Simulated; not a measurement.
# C8H5Cl, PBE: a self-consistent calculation at fixed positions

Program: an electronic-structure code (development build), plane waves with its own PAW datasets. The system is an isolated atom, molecule or cluster in a periodic box.

## Input

Lengths are in Å, energies in eV and positions fractional. Keys for the starting density, mixing and convergence are left out.

```yaml
crystal:
  lattice:
    - [16.33938, 0.0, 0.0]
    - [0.0, 13.716574, 0.0]
    - [0.0, 0.0, 16.760522]
  atoms:
    - { symbol: C, position: [0.395244561, 0.525880513, 0.436030851] }
    - { symbol: C, position: [0.427300092, 0.571051345, 0.365104993] }
    - { symbol: C, position: [0.518508115, 0.577202049, 0.365634088] }
    - { symbol: C, position: [0.57332888, 0.553478628, 0.429506809] }
    - { symbol: C, position: [0.529628526, 0.517562664, 0.497553689] }
    - { symbol: C, position: [0.440684857, 0.500438569, 0.503543366] }
    - { symbol: C, position: [0.40086907, 0.456782927, 0.575189068] }
    - { symbol: C, position: [0.370989909, 0.417691364, 0.631577812] }
    - { symbol: H, position: [0.325464938, 0.508821264, 0.432520203] }
    - { symbol: H, position: [0.397256486, 0.587302208, 0.31786766] }
    - { symbol: H, position: [0.537950626, 0.612301496, 0.317286964] }
    - { symbol: Cl, position: [0.674535062, 0.572587494, 0.429673604] }
    - { symbol: H, position: [0.572622913, 0.494831698, 0.545514043] }
    - { symbol: H, position: [0.348849534, 0.387698504, 0.682713036] }
kpoints:
  mp_grid: { grid: [1, 1, 1], shift: [0.0, 0.0, 0.0] }
magnetization:
  spin_polarized: false
scf:
  occupations: { method: fermi_dirac, width: 0.0182 }
  lower_state_search: "off"
hamiltonian:
  pseudopotentials: { kind: paw }
  xc: pbe
basis:
  ecutwfc: 420
```

## Result

- Free energy: -3162.6455 eV per cell, -225.9033 eV per atom (its zero depends on the PAW datasets)
- Energy extrapolated to zero smearing: -3162.6455 eV per cell
- Valence electrons: 44
- k-points at the start of the run: 1
- Spin: not polarised

Electrons near each atom are the smooth valence density's integral over a sphere (radii in Å: C 1.06, H 0.66, Cl 1.28). The spheres may overlap, only waves up to 11 Å⁻¹ are summed, and the values aren't ionic charges.

| Atom | Electrons |
|---|---|
| C 1 | 4.52 |
| C 2 | 4.58 |
| C 3 | 4.56 |
| C 4 | 4.57 |
| C 5 | 4.46 |
| C 6 | 4.57 |
| C 7 | 4.58 |
| C 8 | 4.60 |
| H 9 | 0.79 |
| H 10 | 1.05 |
| H 11 | 1.01 |
| Cl 12 | 6.44 |
| H 13 | 0.85 |
| H 14 | 0.93 |

Long-wave Fourier components of the smooth valence density, as its integral over the cell times exp(-iG·r), in electrons:

| h k l | d, Å | Re | Im |
|---|---|---|---|
| 0 0 1 | 16.761 | -35.7 | -8.30 |
| 1 0 0 | 16.339 | -34.2 | -3.25 |
| 0 1 0 | 13.717 | -39.7 | 6.37 |
| 1 0 1 | 11.700 | 32.2 | 8.52 |
| 1 0 -1 | 11.700 | 23.2 | -5.43 |
| 0 1 1 | 10.615 | 40.5 | 2.28 |
| 0 1 -1 | 10.615 | 24.5 | -12.4 |
| 1 1 0 | 10.505 | 26.4 | -1.97 |
| 1 -1 0 | 10.505 | 35.6 | 8.22 |
| 1 1 1 | 8.902 | -31.5 | -4.99 |
| 1 1 -1 | 8.902 | -11.8 | 9.28 |
| 1 -1 1 | 8.902 | -26.7 | -10.5 |
| 1 -1 -1 | 8.902 | -31.5 | -0.37 |
| 0 0 2 | 8.380 | 17.0 | 11.9 |

This state isn't known to be the ground state.
